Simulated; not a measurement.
# HfGeSe4Li2, PBEsol: a self-consistent calculation at fixed positions

Program: an electronic-structure code (development build), plane waves with its own PAW datasets. The cell is a known structure type with other elements put in, at an estimated volume, with no exact symmetry. It was generated, and needn't be a real material.

## Input

Lengths are in Å, energies in eV and positions fractional. Keys for the starting density, mixing and convergence are left out.

```yaml
crystal:
  lattice:
    - [-3.30868778, 3.29765806, 3.89379633]
    - [3.26327155, -3.28382722, 3.84341216]
    - [3.32866477, 3.30380322, -3.88203407]
  atoms:
    - { symbol: Hf, position: [0.985523, 0.956491, 0.97873] }
    - { symbol: Ge, position: [0.495258, 0.431921, 0.989426] }
    - { symbol: Se, position: [0.413846, 0.487412, 0.610508] }
    - { symbol: Se, position: [0.506028, 0.087766, 0.026759] }
    - { symbol: Se, position: [0.886659, 0.899779, 0.406379] }
    - { symbol: Se, position: [0.150348, 0.560879, 0.007032] }
    - { symbol: Li, position: [0.735059, 0.24957, 0.500743] }
    - { symbol: Li, position: [0.27095, 0.739046, 0.476647] }
kpoints:
  mp_grid: { grid: [4, 4, 4], shift: [0.0, 0.5, 0.5] }
magnetization:
  spin_polarized: false
scf:
  occupations: { method: gaussian, width: 0.1509 }
  lower_state_search: "off"
hamiltonian:
  pseudopotentials: { kind: paw }
  xc: pbesol
basis:
  ecutwfc: 420
```

## Result

- Free energy: -41957.2578 eV per cell, -5244.6572 eV per atom (its zero depends on the PAW datasets)
- Energy extrapolated to zero smearing: -41957.2280 eV per cell
- Valence electrons: 110
- k-points at the start of the run: 32
- Spin: not polarised

Electrons near each atom are the smooth valence density's integral over a sphere (radii in Å: Hf 1.40, Ge 1.40, Se 1.40, Li 1.40). The spheres may overlap, only waves up to 11 Å⁻¹ are summed, and the values aren't ionic charges.

| Atom | Electrons |
|---|---|
| Hf 1 | 23.61 |
| Ge 2 | 13.28 |
| Se 3 | 15.13 |
| Se 4 | 15.24 |
| Se 5 | 15.03 |
| Se 6 | 15.14 |
| Li 7 | 3.02 |
| Li 8 | 3.23 |

Long-wave Fourier components of the smooth valence density, as its integral over the cell times exp(-iG·r), in electrons:

| h k l | d, Å | Re | Im |
|---|---|---|---|
| 1 0 -1 | 5.047 | -3.35 | -1.88 |
| 1 0 0 | 5.031 | 2.37 | -7.11 |
| 0 1 -1 | 5.013 | 6.18 | 7.33 |
| 0 1 0 | 4.989 | 6.37 | 5.97 |
| 0 0 1 | 4.679 | 33.3 | 1.54 |
| 1 -1 0 | 4.650 | 29.5 | -0.49 |
| 1 1 -1 | 3.868 | -2.22 | 5.31 |
| 1 -1 1 | 3.301 | -9.00 | -6.02 |
| 1 -1 -1 | 3.296 | -3.54 | -17.3 |
| 2 0 -1 | 2.990 | 33.2 | -27.8 |
| 1 1 -2 | 2.990 | 21.8 | 29.0 |
| 1 1 0 | 2.973 | 28.0 | 43.8 |
| 0 2 -1 | 2.958 | 25.0 | -17.1 |
| 1 0 -2 | 2.769 | 15.9 | -26.9 |

This state isn't known to be the ground state.
